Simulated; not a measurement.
# NaF11Hf2Pd, revPBE +U: a self-consistent calculation at fixed positions

Program: an electronic-structure code (development build), plane waves with its own PAW datasets. The cell is a known structure type with other elements put in, at an estimated volume. It was generated, and needn't be a real material.

## Input

Lengths are in Å, energies in eV and positions fractional. Keys for the starting density, mixing and convergence are left out.

```yaml
crystal:
  lattice:
    - [5.881606, -2.024038, 5.063434]
    - [-0.818008, 5.835224, 0.0]
    - [-2.229766, -2.024038, 5.063434]
  atoms:
    - { symbol: Na, position: [0.0, 0.0, 0.0] }
    - { symbol: F, position: [0.3479, 0.7396, 0.2608] }
    - { symbol: F, position: [0.6521, 0.2604, 0.7392] }
    - { symbol: F, position: [0.5, 0.5, 0.5] }
    - { symbol: F, position: [0.6985, 0.2033, 0.2204] }
    - { symbol: F, position: [0.3015, 0.7967, 0.7796] }
    - { symbol: Hf, position: [0.2313, 0.4993, 0.5007] }
    - { symbol: Hf, position: [0.7687, 0.5007, 0.4993] }
    - { symbol: Pd, position: [0.5, 0.0, 0.0] }
    - { symbol: F, position: [0.9998, 0.3344, 0.3351] }
    - { symbol: F, position: [0.0002, 0.6656, 0.6649] }
    - { symbol: F, position: [0.3011, 0.2207, 0.2026] }
    - { symbol: F, position: [0.6989, 0.7793, 0.7974] }
    - { symbol: F, position: [0.1098, 0.2662, 0.7336] }
    - { symbol: F, position: [0.8902, 0.7338, 0.2664] }
kpoints:
  mp_grid: { grid: [3, 4, 4], shift: [0.0, 0.5, 0.5] }
magnetization:
  spin_polarized: false
scf:
  occupations: { method: gaussian, width: 0.1129 }
  lower_state_search: "off"
hamiltonian:
  pseudopotentials: { kind: paw }
  xc: revpbe
  hubbard:
    projectors: all-electron-ortho-atomic
    sites: [{ species: Pd, l: d, u: 3.97, j: 0.48 }]
basis:
  ecutwfc: 420
```

## Result

- Free energy: -48849.6539 eV per cell, -3256.6436 eV per atom (its zero depends on the PAW datasets)
- Energy extrapolated to zero smearing: -48849.6092 eV per cell
- Valence electrons: 156
- k-points at the start of the run: 24
- Spin: not polarised

Electrons near each atom are the smooth valence density's integral over a sphere (radii in Å: Na 1.40, F 0.96, Hf 1.40, Pd 1.40). The spheres may overlap, only waves up to 11 Å⁻¹ are summed, and the values aren't ionic charges.

| Atom | Electrons |
|---|---|
| Na 1 | 8.26 |
| F 2 | 6.72 |
| F 3 | 6.72 |
| F 4 | 6.75 |
| F 5 | 6.70 |
| F 6 | 6.70 |
| Hf 7 | 24.10 |
| Hf 8 | 24.10 |
| Pd 9 | 16.82 |
| F 10 | 6.75 |
| F 11 | 6.75 |
| F 12 | 6.70 |
| F 13 | 6.70 |
| F 14 | 6.74 |
| F 15 | 6.74 |

Eigenvalues of the Hubbard occupation matrices (for one spin):

- Pd 9 4d: 0.56 0.72 0.99 0.99 0.99

Long-wave Fourier components of the smooth valence density, as its integral over the cell times exp(-iG·r), in electrons:

| h k l | d, Å | Re | Im |
|---|---|---|---|
| 1 0 0 | 7.209 | -1.72 | 0.00 |
| 0 1 0 | 5.418 | -30.2 | 0.00 |
| 0 0 1 | 5.417 | -30.2 | 0.00 |
| 1 -1 0 | 5.064 | -16.7 | 0.00 |
| 1 0 1 | 5.063 | -16.8 | 0.00 |
| 1 -1 1 | 4.662 | -4.01 | 0.00 |
| 0 1 -1 | 4.249 | 81.1 | 0.00 |
| 1 1 0 | 3.846 | -11.4 | 0.00 |
| 1 0 -1 | 3.845 | -11.5 | 0.00 |
| 2 -1 1 | 3.649 | -22.0 | 0.00 |
| 2 0 0 | 3.604 | -19.9 | 0.00 |
| 0 1 1 | 3.516 | 60.3 | 0.00 |
| 2 -1 0 | 3.483 | 62.4 | 0.00 |
| 2 0 1 | 3.483 | 62.3 | 0.00 |

This state isn't known to be the ground state.
